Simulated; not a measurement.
# Pd4Sb4As4, r2SCAN with spin-orbit coupling: a self-consistent calculation at fixed positions

Program: an electronic-structure code (development build), plane waves with its own PAW datasets. The cell is a known structure type with other elements put in, then strained and with its atoms displaced. It was generated, and needn't be a real material.

## Input

Lengths are in Å, energies in eV and positions fractional. Keys for the starting density, mixing and convergence are left out.

```yaml
crystal:
  lattice:
    - [6.175085, 0.095537, -0.015443]
    - [0.095537, 6.284244, 0.084224]
    - [-0.015443, 0.084224, 6.153543]
  atoms:
    - { symbol: Pd, position: [0.018763, 0.960665, 0.001099] }
    - { symbol: Pd, position: [0.496126, 0.033023, 0.494195] }
    - { symbol: Pd, position: [0.480034, 0.488471, 0.033249] }
    - { symbol: Pd, position: [0.007842, 0.461508, 0.511563] }
    - { symbol: Sb, position: [0.631237, 0.634419, 0.597352] }
    - { symbol: Sb, position: [0.864081, 0.390273, 0.124301] }
    - { symbol: Sb, position: [0.116443, 0.878957, 0.390125] }
    - { symbol: Sb, position: [0.398, 0.136021, 0.839455] }
    - { symbol: As, position: [0.392721, 0.352241, 0.370843] }
    - { symbol: As, position: [0.127644, 0.64196, 0.858899] }
    - { symbol: As, position: [0.880734, 0.140487, 0.627475] }
    - { symbol: As, position: [0.640314, 0.878497, 0.090488] }
kpoints:
  mp_grid: { grid: [3, 3, 3], shift: [0.5, 0.5, 0.0] }
magnetization:
  noncollinear: true
  spin_orbit: true
scf:
  occupations: { method: cold, width: 0.1233 }
hamiltonian:
  pseudopotentials: { kind: paw_fr }
  xc: r2scan
basis:
  ecutwfc: 500
```

## Result

- Free energy: -73314.5165 eV per cell, -6109.5430 eV per atom (its zero depends on the PAW datasets)
- Energy extrapolated to zero smearing: -73314.5146 eV per cell
- Valence electrons: 192
- k-points at the start of the run: 14
- Spin: spinor wavefunctions, with every site's spin moment under 0.01 μB

Electrons near each atom are the smooth valence density's integral over a sphere (radii in Å: Pd 1.40, Sb 1.40, As 1.40). The spheres may overlap, only waves up to 11 Å⁻¹ are summed, and the values aren't ionic charges.

| Atom | Electrons |
|---|---|
| Pd 1 | 17.62 |
| Pd 2 | 17.86 |
| Pd 3 | 17.64 |
| Pd 4 | 17.66 |
| Sb 5 | 13.10 |
| Sb 6 | 13.13 |
| Sb 7 | 13.19 |
| Sb 8 | 13.32 |
| As 9 | 14.49 |
| As 10 | 14.20 |
| As 11 | 14.24 |
| As 12 | 14.04 |

Long-wave Fourier components of the smooth valence density, as its integral over the cell times exp(-iG·r), in electrons:

| h k l | d, Å | Re | Im |
|---|---|---|---|
| 0 1 0 | 6.280 | 0.72 | -5.21 |
| 1 0 0 | 6.173 | -0.86 | -0.78 |
| 0 0 1 | 6.152 | -3.51 | 1.22 |
| 1 1 0 | 4.472 | 0.04 | 8.79 |
| 0 1 1 | 4.456 | -1.32 | 17.2 |
| 1 0 -1 | 4.370 | -2.37 | -4.87 |
| 1 0 1 | 4.345 | 1.92 | 6.66 |
| 1 -1 0 | 4.336 | 0.04 | -7.59 |
| 0 1 -1 | 4.336 | 0.49 | 8.24 |
| 1 1 1 | 3.644 | 22.5 | 4.63 |
| 1 1 -1 | 3.591 | 24.0 | 11.0 |
| 1 -1 -1 | 3.583 | 23.6 | 8.15 |
| 1 -1 1 | 3.507 | 17.9 | -9.67 |
| 0 2 0 | 3.140 | 37.6 | 8.23 |

This state isn't known to be the ground state.
